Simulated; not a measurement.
# In2Cl6Br, LDA: a self-consistent calculation at fixed positions

Program: an electronic-structure code (development build), plane waves with its own PAW datasets. The cell is a crystal's, with a point defect. It was generated, and needn't be a real material.

## Input

Lengths are in Å, energies in eV and positions fractional. Keys for the starting density, mixing and convergence are left out.

```yaml
crystal:
  lattice:
    - [3.262903, 5.658656, 0.012011]
    - [3.314509, -5.688508, -0.014781]
    - [2.157152, -0.024106, -6.139414]
  atoms:
    - { symbol: In, position: [0.153729, 0.833423, 0.512157] }
    - { symbol: In, position: [0.858822, 0.187642, 0.471637] }
    - { symbol: Cl, position: [0.59368, 0.933005, 0.246927] }
    - { symbol: Cl, position: [0.092838, 0.434579, 0.72003] }
    - { symbol: Cl, position: [0.438264, 0.077129, 0.719967] }
    - { symbol: Cl, position: [0.933565, 0.588004, 0.248966] }
    - { symbol: Cl, position: [0.775507, 0.78258, 0.744535] }
    - { symbol: Cl, position: [0.231604, 0.237253, 0.263157] }
    - { symbol: Br, position: [0.486182, 0.48047, 0.510562] }
kpoints:
  mp_grid: { grid: [4, 4, 3], shift: [0.0, 0.5, 0.0] }
magnetization:
  spin_polarized: false
scf:
  occupations: { method: fermi_dirac }
  lower_state_search: "off"
hamiltonian:
  pseudopotentials: { kind: paw }
  xc: lda
basis:
  ecutwfc: 420
```

## Result

- Free energy: -19876.8242 eV per cell, -2208.5360 eV per atom (its zero depends on the PAW datasets)
- Energy extrapolated to zero smearing: -19876.7083 eV per cell
- Valence electrons: 75
- k-points at the start of the run: 24
- Spin: not polarised

Electrons near each atom are the smooth valence density's integral over a sphere (radii in Å: In 1.40, Cl 1.28, Br 1.40). The spheres may overlap, only waves up to 11 Å⁻¹ are summed, and the values aren't ionic charges.

| Atom | Electrons |
|---|---|
| In 1 | 11.34 |
| In 2 | 11.38 |
| Cl 3 | 6.12 |
| Cl 4 | 6.17 |
| Cl 5 | 6.17 |
| Cl 6 | 6.14 |
| Cl 7 | 6.15 |
| Cl 8 | 6.21 |
| Br 9 | 6.14 |

Long-wave Fourier components of the smooth valence density, as its integral over the cell times exp(-iG·r), in electrons:

| h k l | d, Å | Re | Im |
|---|---|---|---|
| 0 0 1 | 6.138 | -30.0 | -0.94 |
| 1 -1 0 | 5.673 | -5.78 | 0.57 |
| 0 1 0 | 5.460 | 5.78 | -0.94 |
| 1 0 0 | 5.428 | 8.75 | -0.75 |
| 0 1 1 | 4.849 | -7.07 | 1.76 |
| 1 0 1 | 4.812 | -5.49 | 0.56 |
| 1 -1 -1 | 4.176 | 2.45 | -0.03 |
| 1 -1 1 | 4.157 | 6.20 | 0.94 |
| 0 1 -1 | 3.589 | -0.91 | 2.16 |
| 1 0 -1 | 3.586 | -7.68 | 3.19 |
| 1 -2 0 | 3.240 | -18.4 | -0.68 |
| 1 1 1 | 3.234 | -19.1 | 0.56 |
| 2 -1 0 | 3.220 | -17.3 | -0.07 |
| 1 1 0 | 3.102 | -3.27 | 1.68 |

This state isn't known to be the ground state.
